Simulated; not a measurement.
# Tm4Te4, PBE +U: a self-consistent calculation at fixed positions

Program: an electronic-structure code (development build), plane waves with its own PAW datasets. The cell is a slab in vacuum. It was generated, and needn't be a real material.

## Input

Lengths are in Å, energies in eV and positions fractional. Keys for the starting density, mixing and convergence are left out.

```yaml
crystal:
  lattice:
    - [4.215446, 0.0, 0.0]
    - [-1.991593, -3.825876, 0.0]
    - [0.0, 0.0, 25.479173]
  atoms:
    - { symbol: Tm, position: [0.470543, 0.634514, 0.036635], spin: 2.0 }
    - { symbol: Tm, position: [0.090221, 0.916955, 0.17608], spin: 2.0 }
    - { symbol: Tm, position: [0.698151, 0.242316, 0.312801], spin: 2.0 }
    - { symbol: Tm, position: [0.417158, 0.612643, 0.449843], spin: 2.0 }
    - { symbol: Te, position: [0.757971, 0.25635, 0.106776] }
    - { symbol: Te, position: [0.460471, 0.606065, 0.242833] }
    - { symbol: Te, position: [0.106741, 0.944593, 0.386218] }
    - { symbol: Te, position: [0.75235, 0.249056, 0.525736] }
kpoints:
  mp_grid: { grid: [5, 5, 1], shift: [0.5, 0.0, 0.0] }
magnetization:
  spin_polarized: true
scf:
  occupations: { method: fermi_dirac }
hamiltonian:
  pseudopotentials: { kind: paw }
  xc: pbe
  hubbard:
    projectors: all-electron-ortho-atomic
    sites: [{ species: Tm, l: f, u_eff: 2.83 }]
basis:
  ecutwfc: 420
```

## Result

- Free energy: -79573.7886 eV per cell, -9946.7236 eV per atom (its zero depends on the PAW datasets)
- Energy extrapolated to zero smearing: -79573.6713 eV per cell
- Valence electrons: 156
- k-points at the start of the run: 13
- Spin: collinear
- Total spin moment of the cell: about 4.8 μB

Electrons near each atom are the smooth valence density's integral over a sphere (radii in Å: Tm 1.40, Te 1.40). The spheres may overlap, only waves up to 11 Å⁻¹ are summed, and the values aren't ionic charges. The spin moments are the program's own, from other spheres that don't overlap.

| Atom | Electrons | Spin moment, μB |
|---|---|---|
| Tm 1 | 20.87 | 1.04 |
| Tm 2 | 20.98 | 1.09 |
| Tm 3 | 20.96 | 1.10 |
| Tm 4 | 20.84 | 1.43 |
| Te 5 | 14.32 | 0.00 |
| Te 6 | 14.34 | 0.00 |
| Te 7 | 14.34 | 0.00 |
| Te 8 | 14.07 | 0.01 |

Long-wave Fourier components of the smooth valence density, as the integral over the cell of the density times exp(-iG·r), in electrons:

| h k l | d, Å | Re | Im |
|---|---|---|---|
| 0 0 1 | 25.479 | -12.6 | -87.3 |
| 0 0 2 | 12.740 | 13.9 | -4.95 |
| 0 0 3 | 8.493 | -10.7 | -23.5 |
| 0 0 4 | 6.370 | 11.7 | -5.92 |
| 0 0 5 | 5.096 | -2.75 | -11.5 |
| 0 0 6 | 4.247 | 10.9 | -8.95 |
| 0 1 0 | 3.826 | -7.53 | 4.16 |
| 0 1 1 | 3.784 | 1.49 | 6.88 |
| 0 1 -1 | 3.784 | -3.35 | 17.9 |
| 1 0 0 | 3.739 | -24.6 | 7.89 |
| 1 0 1 | 3.700 | 1.08 | 2.73 |
| 1 0 -1 | 3.700 | -1.69 | -7.97 |
| 0 1 2 | 3.664 | -19.4 | 6.01 |
| 0 1 -2 | 3.664 | -21.9 | 11.4 |

This state isn't known to be the ground state. An open f shell has many self-consistent states, and a run often ends in a higher one.
